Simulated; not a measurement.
# Ga2H2SrYCo5, r2SCAN +U: a self-consistent calculation at fixed positions

Program: an electronic-structure code (development build), plane waves with its own PAW datasets. The cell is a stack of two films. It was generated, and needn't be a real material.

## Input

Lengths are in Å, energies in eV and positions fractional. Keys for the starting density, mixing and convergence are left out.

```yaml
crystal:
  lattice:
    - [4.707542, -0.009793, 0.011944]
    - [2.345287, 4.089576, 0.02945]
    - [0.024633, 0.055912, 9.626773]
  atoms:
    - { symbol: Ga, position: [0.343914, 0.142171, 0.075337] }
    - { symbol: Ga, position: [0.664812, 0.516415, 0.119452] }
    - { symbol: H, position: [0.366898, 0.130654, 0.360533] }
    - { symbol: H, position: [0.701562, 0.47616, 0.266699] }
    - { symbol: Sr, position: [0.986092, 0.825616, 0.323435] }
    - { symbol: "Y", position: [0.600218, 0.293263, 0.590222] }
    - { symbol: Co, position: [0.122441, 0.759841, 0.821483], spin: 3.0 }
    - { symbol: Co, position: [0.120387, 0.264176, 0.830658], spin: -3.0 }
    - { symbol: Co, position: [0.633127, 0.803396, 0.83692], spin: 3.0 }
    - { symbol: Co, position: [0.012759, 0.553534, 0.597073], spin: 3.0 }
    - { symbol: Co, position: [0.340598, 0.902996, 0.568749], spin: 3.0 }
kpoints:
  mp_grid: { grid: [5, 5, 2], shift: [0.0, 0.5, 0.0] }
magnetization:
  spin_polarized: true
scf:
  occupations: { method: cold, width: 0.2723 }
hamiltonian:
  pseudopotentials: { kind: paw }
  xc: r2scan
  hubbard:
    projectors: all-electron-ortho-atomic
    sites: [{ species: Co, l: d, u_eff: 4.84 }]
basis:
  ecutwfc: 500
```

## Result

- Free energy: -40672.9362 eV per cell, -3697.5397 eV per atom (its zero depends on the PAW datasets)
- Energy extrapolated to zero smearing: -40672.9405 eV per cell
- Valence electrons: 134
- k-points at the start of the run: 26
- Spin: collinear
- Total spin moment of the cell: about 5.7 μB

Electrons near each atom are the smooth valence density's integral over a sphere (radii in Å: Ga 1.40, H 0.66, Sr 1.40, Y 1.40, Co 1.39). The spheres may overlap, only waves up to 11 Å⁻¹ are summed, and the values aren't ionic charges. The spin moments are the program's own, from other spheres that don't overlap.

| Atom | Electrons | Spin moment, μB |
|---|---|---|
| Ga 1 | 11.92 | -0.01 |
| Ga 2 | 12.23 | 0.00 |
| H 3 | 0.58 | 0.01 |
| H 4 | 0.76 | 0.00 |
| Sr 5 | 8.07 | -0.01 |
| Y 6 | 9.10 | -0.03 |
| Co 7 | 16.60 | 1.85 |
| Co 8 | 16.66 | -1.85 |
| Co 9 | 16.57 | 1.86 |
| Co 10 | 16.68 | 1.88 |
| Co 11 | 16.49 | 1.86 |

Long-wave Fourier components of the smooth valence density, as its integral over the cell times exp(-iG·r), in electrons:

| h k l | d, Å | Re | Im |
|---|---|---|---|
| 0 0 1 | 9.626 | 2.22 | 41.0 |
| 0 0 2 | 4.813 | -3.82 | -8.40 |
| 0 1 0 | 4.094 | -0.57 | 17.4 |
| 1 0 0 | 4.088 | 6.18 | -17.3 |
| 1 1 0 | 4.074 | -24.5 | -14.9 |
| 0 1 1 | 3.783 | -12.2 | -6.01 |
| 1 1 1 | 3.765 | -5.98 | -23.5 |
| 1 0 -1 | 3.765 | -21.3 | -9.63 |
| 1 0 1 | 3.761 | 7.80 | 17.3 |
| 0 1 -1 | 3.752 | 13.9 | -9.75 |
| 1 1 -1 | 3.738 | -9.96 | 6.56 |
| 0 0 3 | 3.209 | -36.8 | 12.7 |
| 0 1 2 | 3.136 | -10.7 | 5.47 |
| 1 1 2 | 3.125 | -13.0 | -6.98 |

A later search on this cell and these settings reached a state 2.8 meV per atom lower, so the state above isn't the ground state.
